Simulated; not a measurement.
# ScS, BLYP: a self-consistent calculation at fixed positions

Program: an electronic-structure code (development build), plane waves with its own PAW datasets. The cell is a known structure type with other elements put in, at an estimated volume. It was generated, and needn't be a real material.

## Input

Lengths are in Å, energies in eV and positions fractional. Keys for the starting density, mixing and convergence are left out.

```yaml
crystal:
  lattice:
    - [0.0, 2.560954, 2.560954]
    - [2.560954, 0.0, 2.560954]
    - [2.560954, 2.560954, 0.0]
  atoms:
    - { symbol: Sc, position: [0.5, 0.5, 0.5] }
    - { symbol: S, position: [0.0, 0.0, 0.0] }
kpoints:
  mp_grid: { grid: [6, 6, 6], shift: [0.0, 0.0, 0.0] }
magnetization:
  spin_polarized: false
scf:
  occupations: { method: fermi_dirac }
  lower_state_search: "off"
hamiltonian:
  pseudopotentials: { kind: paw }
  xc: blyp
basis:
  ecutwfc: 420
```

## Result

- Free energy: -3052.0982 eV per cell, -1526.0491 eV per atom (its zero depends on the PAW datasets)
- Energy extrapolated to zero smearing: -3052.0831 eV per cell
- Valence electrons: 17
- k-points at the start of the run: 16
- Spin: not polarised

Electrons near each atom are the smooth valence density's integral over a sphere (radii in Å: Sc 1.40, S 1.32). The spheres may overlap, only waves up to 11 Å⁻¹ are summed, and the values aren't ionic charges.

| Atom | Electrons |
|---|---|
| Sc 1 | 9.80 |
| S 2 | 5.65 |

Long-wave Fourier components of the smooth valence density, as its integral over the cell times exp(-iG·r), in electrons:

| h k l | d, Å | Re | Im |
|---|---|---|---|
| 1 1 1 | 2.957 | -3.66 | 0.00 |
| 0 0 1 | 2.957 | -3.66 | 0.00 |
| 0 1 0 | 2.957 | -3.66 | 0.00 |
| 1 0 0 | 2.957 | -3.66 | 0.00 |
| 0 1 1 | 2.561 | 7.46 | 0.00 |
| 1 0 1 | 2.561 | 7.46 | 0.00 |
| 1 1 0 | 2.561 | 7.46 | 0.00 |
| 0 1 -1 | 1.811 | 3.98 | 0.00 |
| 1 0 -1 | 1.811 | 3.98 | 0.00 |
| 1 1 2 | 1.811 | 3.98 | 0.00 |
| 1 2 1 | 1.811 | 3.98 | 0.00 |
| 1 -1 0 | 1.811 | 3.98 | 0.00 |
| 2 1 1 | 1.811 | 3.98 | 0.00 |
| 0 2 1 | 1.544 | -2.57 | 0.00 |

This state isn't known to be the ground state.
